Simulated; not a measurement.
# Pr4S3HO3, PBE: a self-consistent calculation at fixed positions

Program: an electronic-structure code (development build), plane waves with its own PAW datasets. The cell is a crystal's, with a point defect. It was generated, and needn't be a real material.

## Input

Lengths are in Å, energies in eV and positions fractional. Keys for the starting density, mixing and convergence are left out.

```yaml
crystal:
  lattice:
    - [-8.390854, 0.218337, 0.041745]
    - [0.103471, -3.967803, 0.003485]
    - [-0.083479, 1.978309, 6.502777]
  atoms:
    - { symbol: Pr, position: [0.986804, 0.010085, 0.992659] }
    - { symbol: Pr, position: [0.496306, 0.017269, 0.042188] }
    - { symbol: Pr, position: [0.758922, 0.672378, 0.354039] }
    - { symbol: Pr, position: [0.232256, 0.697686, 0.358621] }
    - { symbol: S, position: [0.647942, 0.344994, 0.703911] }
    - { symbol: S, position: [0.350571, 0.364749, 0.726157] }
    - { symbol: S, position: [0.006393, 0.294477, 0.632916] }
    - { symbol: H, position: [0.75032, 0.07658, 0.185821] }
    - { symbol: O, position: [0.245767, 0.089043, 0.173813] }
    - { symbol: O, position: [0.003216, 0.59666, 0.189727] }
    - { symbol: O, position: [0.50746, 0.616452, 0.239769] }
kpoints:
  mp_grid: { grid: [2, 5, 3], shift: [0.5, 0.0, 0.5] }
magnetization:
  spin_polarized: false
scf:
  occupations: { method: fermi_dirac }
  lower_state_search: "off"
hamiltonian:
  pseudopotentials: { kind: paw }
  xc: pbe
basis:
  ecutwfc: 420
```

## Result

- Free energy: -32177.3943 eV per cell, -2925.2177 eV per atom (its zero depends on the PAW datasets)
- Energy extrapolated to zero smearing: -32176.4873 eV per cell
- Valence electrons: 89
- k-points at the start of the run: 15
- Spin: not polarised

Electrons near each atom are the smooth valence density's integral over a sphere (radii in Å: Pr 1.40, S 1.32, H 0.66, O 0.95). The spheres may overlap, only waves up to 11 Å⁻¹ are summed, and the values aren't ionic charges.

| Atom | Electrons |
|---|---|
| Pr 1 | 10.42 |
| Pr 2 | 10.48 |
| Pr 3 | 10.50 |
| Pr 4 | 10.50 |
| S 5 | 5.15 |
| S 6 | 5.16 |
| S 7 | 5.21 |
| H 8 | 0.71 |
| O 9 | 5.70 |
| O 10 | 5.73 |
| O 11 | 5.69 |

Long-wave Fourier components of the smooth valence density, as its integral over the cell times exp(-iG·r), in electrons:

| h k l | d, Å | Re | Im |
|---|---|---|---|
| 1 0 0 | 8.382 | 1.00 | -4.20 |
| 0 0 1 | 6.504 | 7.42 | -22.0 |
| 1 0 1 | 5.163 | -4.35 | -1.82 |
| 1 0 -1 | 5.114 | 2.59 | -1.81 |
| 2 0 0 | 4.191 | 6.12 | -0.48 |
| 0 1 0 | 3.794 | 0.57 | 6.21 |
| 0 1 -1 | 3.789 | -1.74 | -7.19 |
| 2 0 1 | 3.539 | 18.2 | 7.78 |
| 1 -1 1 | 3.523 | -3.04 | -0.23 |
| 1 -1 0 | 3.519 | 2.61 | -4.48 |
| 2 0 -1 | 3.507 | 20.6 | -3.00 |
| 1 1 0 | 3.397 | -1.09 | -3.13 |
| 1 1 -1 | 3.387 | 2.33 | -4.43 |
| 0 0 2 | 3.252 | -8.42 | -4.33 |

This state isn't known to be the ground state.
